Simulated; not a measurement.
# Ge4La4, PBE: a self-consistent calculation at fixed positions

Program: an electronic-structure code (development build), plane waves with its own PAW datasets. The cell is disordered. It was generated, and needn't be a real material.

## Input

Lengths are in Å, energies in eV and positions fractional. Keys for the starting density, mixing and convergence are left out.

```yaml
crystal:
  lattice:
    - [6.190475, -1.112647, -0.249628]
    - [-0.204381, 7.791792, -0.29025]
    - [-0.367626, -0.315663, 4.701064]
  atoms:
    - { symbol: Ge, position: [0.052433, 0.295372, 0.36137] }
    - { symbol: Ge, position: [0.834904, 0.321342, 0.828611] }
    - { symbol: Ge, position: [0.771157, 0.024514, 0.55525] }
    - { symbol: Ge, position: [0.215605, 0.493728, 0.908245] }
    - { symbol: La, position: [0.56982, 0.818398, 0.993835] }
    - { symbol: La, position: [0.609185, 0.4389, 0.317754] }
    - { symbol: La, position: [0.22228, 0.110597, 0.873036] }
    - { symbol: La, position: [0.135794, 0.708171, 0.431946] }
kpoints:
  mp_grid: { grid: [3, 3, 4], shift: [0.0, 0.5, 0.0] }
magnetization:
  spin_polarized: false
scf:
  occupations: { method: gaussian, width: 0.0381 }
  lower_state_search: "off"
hamiltonian:
  pseudopotentials: { kind: paw }
  xc: pbe
basis:
  ecutwfc: 420
```

## Result

- Free energy: -42181.5951 eV per cell, -5272.6994 eV per atom (its zero depends on the PAW datasets)
- Energy extrapolated to zero smearing: -42181.5929 eV per cell
- Valence electrons: 100
- k-points at the start of the run: 19
- Spin: not polarised

Electrons near each atom are the smooth valence density's integral over a sphere (radii in Å: Ge 1.40, La 1.40). The spheres may overlap, only waves up to 11 Å⁻¹ are summed, and the values aren't ionic charges.

| Atom | Electrons |
|---|---|
| Ge 1 | 12.93 |
| Ge 2 | 13.09 |
| Ge 3 | 12.97 |
| Ge 4 | 13.13 |
| La 5 | 8.30 |
| La 6 | 8.28 |
| La 7 | 8.33 |
| La 8 | 8.29 |

Long-wave Fourier components of the smooth valence density, as its integral over the cell times exp(-iG·r), in electrons:

| h k l | d, Å | Re | Im |
|---|---|---|---|
| 0 1 0 | 7.580 | -9.53 | -18.9 |
| 1 0 0 | 6.116 | 15.6 | 1.28 |
| 1 -1 0 | 5.351 | -11.3 | 30.3 |
| 0 0 1 | 4.663 | -0.54 | 7.84 |
| 1 1 0 | 4.329 | 1.75 | -3.04 |
| 0 1 -1 | 4.215 | -15.1 | -3.53 |
| 1 0 -1 | 3.960 | -6.38 | -13.6 |
| 0 2 0 | 3.790 | 1.88 | 11.8 |
| 0 1 1 | 3.766 | -6.79 | 6.18 |
| 1 -2 0 | 3.583 | 1.50 | 0.02 |
| 1 -1 -1 | 3.556 | 4.19 | 7.36 |
| 1 0 1 | 3.499 | -12.3 | -9.77 |
| 1 -1 1 | 3.476 | -5.46 | -9.16 |
| 1 1 -1 | 3.466 | -3.98 | -10.9 |

This state isn't known to be the ground state.
